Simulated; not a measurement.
# S6Tl4Sn2, RPBE: a self-consistent calculation at fixed positions

Program: an electronic-structure code (development build), plane waves with its own PAW datasets. The cell is strained, with displaced atoms. It was generated, and needn't be a real material.

## Input

Lengths are in Å, energies in eV and positions fractional. Keys for the starting density, mixing and convergence are left out.

```yaml
crystal:
  lattice:
    - [0.009029, 3.798371, -5.5e-05]
    - [11.441715, -1.872061, 0.083594]
    - [0.463351, 0.00133, -7.315713]
  atoms:
    - { symbol: S, position: [0.066616, 0.158642, 0.999428] }
    - { symbol: S, position: [0.948004, 0.834316, 0.007149] }
    - { symbol: Tl, position: [0.528249, 0.016236, 0.754402] }
    - { symbol: Tl, position: [0.544944, 0.984401, 0.236712] }
    - { symbol: Tl, position: [0.329237, 0.683586, 0.769588] }
    - { symbol: Tl, position: [0.725066, 0.336554, 0.205057] }
    - { symbol: Sn, position: [0.097814, 0.298513, 0.71661] }
    - { symbol: Sn, position: [0.858368, 0.695399, 0.280305] }
    - { symbol: S, position: [0.081499, 0.180157, 0.464458] }
    - { symbol: S, position: [0.919442, 0.819024, 0.517087] }
    - { symbol: S, position: [0.689359, 0.433006, 0.676278] }
    - { symbol: S, position: [0.266165, 0.57378, 0.283811] }
kpoints:
  mp_grid: { grid: [5, 2, 3], shift: [0.0, 0.5, 0.0] }
magnetization:
  spin_polarized: false
scf:
  occupations: { method: methfessel_paxton, width: 0.0331 }
  lower_state_search: "off"
hamiltonian:
  pseudopotentials: { kind: paw }
  xc: rpbe
basis:
  ecutwfc: 420
```

## Result

- Free energy: -63338.9843 eV per cell, -5278.2487 eV per atom (its zero depends on the PAW datasets)
- Energy extrapolated to zero smearing: -63338.9843 eV per cell
- Valence electrons: 116
- k-points at the start of the run: 15
- Spin: not polarised

Electrons near each atom are the smooth valence density's integral over a sphere (radii in Å: S 1.32, Tl 1.40, Sn 1.40). The spheres may overlap, only waves up to 11 Å⁻¹ are summed, and the values aren't ionic charges.

| Atom | Electrons |
|---|---|
| S 1 | 5.22 |
| S 2 | 5.27 |
| Tl 3 | 11.17 |
| Tl 4 | 11.18 |
| Tl 5 | 11.18 |
| Tl 6 | 11.16 |
| Sn 7 | 12.33 |
| Sn 8 | 12.51 |
| S 9 | 5.30 |
| S 10 | 5.36 |
| S 11 | 5.33 |
| S 12 | 5.46 |

Long-wave Fourier components of the smooth valence density, as its integral over the cell times exp(-iG·r), in electrons:

| h k l | d, Å | Re | Im |
|---|---|---|---|
| 0 1 0 | 11.428 | 5.25 | 0.88 |
| 0 0 1 | 7.319 | -2.39 | -0.90 |
| 0 1 1 | 6.326 | 12.8 | 0.82 |
| 0 1 -1 | 6.013 | -3.44 | -1.94 |
| 0 2 0 | 5.714 | -14.3 | 0.25 |
| 0 2 1 | 4.631 | 1.73 | -1.42 |
| 0 2 -1 | 4.387 | 2.53 | 2.73 |
| 0 3 0 | 3.809 | 32.6 | -2.82 |
| 1 0 0 | 3.750 | 3.17 | 6.08 |
| 1 -1 0 | 3.744 | -9.94 | 5.29 |
| 0 0 2 | 3.659 | -40.0 | -4.49 |
| 0 1 2 | 3.543 | -4.53 | 0.32 |
| 0 3 1 | 3.459 | 4.25 | -0.74 |
| 0 1 -2 | 3.430 | 17.9 | -3.36 |

This state isn't known to be the ground state.
